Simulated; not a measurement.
# As2Pd4B8Li2, PBE: a self-consistent calculation at fixed positions

Program: an electronic-structure code (development build), plane waves with its own PAW datasets. The cell is disordered. It was generated, and needn't be a real material.

## Input

Lengths are in Å, energies in eV and positions fractional. Keys for the starting density, mixing and convergence are left out.

```yaml
crystal:
  lattice:
    - [6.858386, -0.02874, -0.896799]
    - [-0.724276, 5.649324, -1.069378]
    - [0.48175, -0.093068, 4.951279]
  atoms:
    - { symbol: As, position: [0.919162, 0.056252, 0.328325] }
    - { symbol: As, position: [0.135983, 0.606746, 0.970735] }
    - { symbol: Pd, position: [0.561028, 0.21544, 0.438672] }
    - { symbol: Pd, position: [0.724504, 0.255162, 0.961055] }
    - { symbol: Pd, position: [0.411874, 0.934662, 0.958236] }
    - { symbol: Pd, position: [0.461592, 0.580675, 0.225576] }
    - { symbol: B, position: [0.927891, 0.488541, 0.610907] }
    - { symbol: B, position: [0.151462, 0.518596, 0.380478] }
    - { symbol: B, position: [0.077512, 0.253127, 0.05901] }
    - { symbol: B, position: [0.820325, 0.59193, 0.291026] }
    - { symbol: B, position: [0.23494, 0.883761, 0.339778] }
    - { symbol: B, position: [0.222532, 0.226606, 0.485013] }
    - { symbol: B, position: [0.833277, 0.752376, 0.979708] }
    - { symbol: B, position: [0.588011, 0.551577, 0.795891] }
    - { symbol: Li, position: [0.063569, 0.920005, 0.723416] }
    - { symbol: Li, position: [0.695543, 0.856811, 0.610346] }
kpoints:
  mp_grid: { grid: [3, 3, 4], shift: [0.5, 0.5, 0.0] }
magnetization:
  spin_polarized: false
scf:
  occupations: { method: fermi_dirac }
  lower_state_search: "off"
hamiltonian:
  pseudopotentials: { kind: paw }
  xc: pbe
basis:
  ecutwfc: 420
```

## Result

- Free energy: -39248.1539 eV per cell, -2453.0096 eV per atom (its zero depends on the PAW datasets)
- Energy extrapolated to zero smearing: -39248.0606 eV per cell
- Valence electrons: 132
- k-points at the start of the run: 19
- Spin: not polarised

Electrons near each atom are the smooth valence density's integral over a sphere (radii in Å: As 1.40, Pd 1.40, B 1.15, Li 1.40). The spheres may overlap, only waves up to 11 Å⁻¹ are summed, and the values aren't ionic charges.

| Atom | Electrons |
|---|---|
| As 1 | 14.25 |
| As 2 | 14.44 |
| Pd 3 | 17.32 |
| Pd 4 | 17.39 |
| Pd 5 | 17.27 |
| Pd 6 | 17.38 |
| B 7 | 2.57 |
| B 8 | 2.78 |
| B 9 | 2.61 |
| B 10 | 2.58 |
| B 11 | 2.60 |
| B 12 | 2.50 |
| B 13 | 2.69 |
| B 14 | 2.45 |
| Li 15 | 3.27 |
| Li 16 | 3.33 |

Long-wave Fourier components of the smooth valence density, as its integral over the cell times exp(-iG·r), in electrons:

| h k l | d, Å | Re | Im |
|---|---|---|---|
| 1 0 0 | 6.868 | -18.5 | 6.26 |
| 0 1 0 | 5.624 | 2.55 | -9.01 |
| 0 0 1 | 4.852 | 19.4 | -20.5 |
| 1 -1 0 | 4.617 | -25.4 | 2.11 |
| 0 1 -1 | 4.150 | -3.70 | 10.1 |
| 1 1 0 | 4.127 | 27.1 | 10.6 |
| 1 0 -1 | 4.074 | -1.66 | -13.9 |
| 1 0 1 | 3.861 | -1.07 | -1.98 |
| 1 -1 1 | 3.609 | -15.6 | -12.6 |
| 1 1 -1 | 3.498 | -1.09 | 7.96 |
| 2 0 0 | 3.434 | 15.4 | -0.98 |
| 0 1 1 | 3.331 | -8.90 | 16.6 |
| 1 -1 -1 | 3.131 | -38.3 | 21.2 |
| 2 -1 0 | 3.092 | 13.3 | 12.2 |

This state isn't known to be the ground state.
